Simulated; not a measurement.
# Tb2Sb4Cu2, r2SCAN: a self-consistent calculation at fixed positions

Program: an electronic-structure code (development build), plane waves with its own PAW datasets. The cell is a known structure type with other elements put in, at an estimated volume. It was generated, and needn't be a real material.

## Input

Lengths are in Å, energies in eV and positions fractional. Keys for the starting density, mixing and convergence are left out.

```yaml
crystal:
  lattice:
    - [4.132437, 0.0, 0.0]
    - [0.0, 4.132437, 0.0]
    - [0.0, 0.0, 10.488402]
  atoms:
    - { symbol: Tb, position: [0.25, 0.25, 0.23803] }
    - { symbol: Tb, position: [0.75, 0.75, 0.76197] }
    - { symbol: Sb, position: [0.75, 0.25, 0.0] }
    - { symbol: Sb, position: [0.25, 0.75, 0.0] }
    - { symbol: Sb, position: [0.75, 0.75, 0.34006] }
    - { symbol: Sb, position: [0.25, 0.25, 0.65994] }
    - { symbol: Cu, position: [0.75, 0.25, 0.5] }
    - { symbol: Cu, position: [0.25, 0.75, 0.5] }
kpoints:
  mp_grid: { grid: [4, 4, 2], shift: [0.0, 0.0, 0.0] }
magnetization:
  spin_polarized: false
scf:
  occupations: { method: gaussian, width: 0.2515 }
  lower_state_search: standard
hamiltonian:
  pseudopotentials: { kind: paw }
  xc: r2scan
basis:
  ecutwfc: 500
```

## Result

- Free energy: -59167.1565 eV per cell, -7395.8946 eV per atom (its zero depends on the PAW datasets)
- Energy extrapolated to zero smearing: -59167.0606 eV per cell
- Valence electrons: 136
- k-points at the start of the run: 20 (the crystal's symmetry wasn't imposed)
- Spin: not polarised

Electrons near each atom are the smooth valence density's integral over a sphere (radii in Å: Tb 1.40, Sb 1.40, Cu 1.40). The spheres may overlap, only waves up to 11 Å⁻¹ are summed, and the values aren't ionic charges.

| Atom | Electrons |
|---|---|
| Tb 1 | 16.84 |
| Tb 2 | 16.84 |
| Sb 3 | 13.26 |
| Sb 4 | 13.26 |
| Sb 5 | 13.38 |
| Sb 6 | 13.38 |
| Cu 7 | 18.54 |
| Cu 8 | 18.54 |

Long-wave Fourier components of the smooth valence density, as its integral over the cell times exp(-iG·r), in electrons:

| h k l | d, Å | Re | Im |
|---|---|---|---|
| 0 0 1 | 10.488 | -21.2 | 0.00 |
| 0 0 2 | 5.244 | 17.6 | 0.00 |
| 0 1 1 | 3.845 | -9.12 | 0.00 |
| 0 1 -1 | 3.845 | 9.12 | 0.00 |
| 1 0 1 | 3.845 | -9.12 | 0.00 |
| 1 0 -1 | 3.845 | 9.12 | 0.00 |
| 0 0 3 | 3.496 | 2.83 | 0.00 |
| 0 1 2 | 3.246 | -20.9 | 0.00 |
| 0 1 -2 | 3.246 | 20.9 | 0.00 |
| 1 0 2 | 3.246 | -20.9 | 0.00 |
| 1 0 -2 | 3.246 | 20.9 | 0.00 |
| 1 1 0 | 2.922 | 6.27 | 0.00 |
| 1 -1 0 | 2.922 | -6.27 | 0.00 |
| 1 1 1 | 2.815 | -4.08 | 0.00 |

This state isn't known to be the ground state.
